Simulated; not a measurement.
# BiCsO6Li6, a composed functional: a self-consistent calculation at fixed positions

Program: an electronic-structure code (development build), plane waves with its own PAW datasets. The cell is a known structure type with other elements put in, then strained and with its atoms displaced. It was generated, and needn't be a real material.

## Input

Lengths are in Å, energies in eV and positions fractional. Keys for the starting density, mixing and convergence are left out.

```yaml
crystal:
  lattice:
    - [4.043434, 2.325525, 2.299449]
    - [-4.19427, 2.46272, 2.423417]
    - [0.043396, -4.891936, 2.465045]
  atoms:
    - { symbol: Bi, position: [0.999775, 0.007944, 0.001247] }
    - { symbol: Cs, position: [0.493055, 0.498799, 0.498555] }
    - { symbol: O, position: [0.285426, 0.917633, 0.285243] }
    - { symbol: O, position: [0.282437, 0.272989, 0.903846] }
    - { symbol: O, position: [0.907233, 0.279953, 0.285854] }
    - { symbol: O, position: [0.715651, 0.085707, 0.722479] }
    - { symbol: O, position: [0.089787, 0.719792, 0.723637] }
    - { symbol: O, position: [0.731139, 0.727054, 0.095009] }
    - { symbol: Li, position: [0.656968, 0.346254, 0.999474] }
    - { symbol: Li, position: [0.999781, 0.647695, 0.339293] }
    - { symbol: Li, position: [0.345512, 0.992641, 0.653317] }
    - { symbol: Li, position: [0.34601, 0.650353, 0.001469] }
    - { symbol: Li, position: [0.000362, 0.351211, 0.654814] }
    - { symbol: Li, position: [0.655684, 0.992454, 0.345005] }
kpoints:
  mp_grid: { grid: [4, 4, 4], shift: [0.0, 0.0, 0.0] }
magnetization:
  spin_polarized: false
scf:
  occupations: { method: methfessel_paxton, width: 0.2573 }
  lower_state_search: "off"
hamiltonian:
  pseudopotentials: { kind: paw }
  xc: { exchange: r2scan, correlation: pbesol }
basis:
  ecutwfc: 500
```

## Result

- Free energy: -22784.6264 eV per cell, -1627.4733 eV per atom (its zero depends on the PAW datasets)
- Energy extrapolated to zero smearing: -22784.6264 eV per cell
- Valence electrons: 78
- k-points at the start of the run: 36
- Spin: not polarised

Electrons near each atom are the smooth valence density's integral over a sphere (radii in Å: Bi 1.40, Cs 1.40, O 0.95, Li 1.40). The spheres may overlap, only waves up to 11 Å⁻¹ are summed, and the values aren't ionic charges.

| Atom | Electrons |
|---|---|
| Bi 1 | 13.15 |
| Cs 2 | 6.80 |
| O 3 | 5.77 |
| O 4 | 5.79 |
| O 5 | 5.78 |
| O 6 | 5.78 |
| O 7 | 5.77 |
| O 8 | 5.79 |
| Li 9 | 4.03 |
| Li 10 | 3.95 |
| Li 11 | 4.22 |
| Li 12 | 3.89 |
| Li 13 | 3.95 |
| Li 14 | 4.16 |

Long-wave Fourier components of the smooth valence density, as its integral over the cell times exp(-iG·r), in electrons:

| h k l | d, Å | Re | Im |
|---|---|---|---|
| 0 0 1 | 5.190 | 9.82 | -0.07 |
| 0 1 0 | 5.142 | 10.6 | -0.51 |
| 1 0 0 | 4.938 | 10.0 | -0.04 |
| 0 1 -1 | 4.244 | 4.93 | -0.28 |
| 1 0 -1 | 4.121 | 4.33 | 0.61 |
| 1 -1 0 | 4.116 | 4.26 | 0.26 |
| 0 1 1 | 3.256 | 9.72 | -0.32 |
| 1 -1 1 | 3.228 | 16.6 | -0.35 |
| 1 -1 -1 | 3.222 | 16.5 | 0.10 |
| 1 1 -1 | 3.209 | 16.6 | 0.19 |
| 1 0 1 | 3.204 | 10.1 | 0.15 |
| 1 1 0 | 3.184 | 8.29 | 0.06 |
| 0 1 -2 | 2.604 | -10.2 | -0.63 |
| 0 0 2 | 2.595 | -2.78 | 0.70 |

This state isn't known to be the ground state.
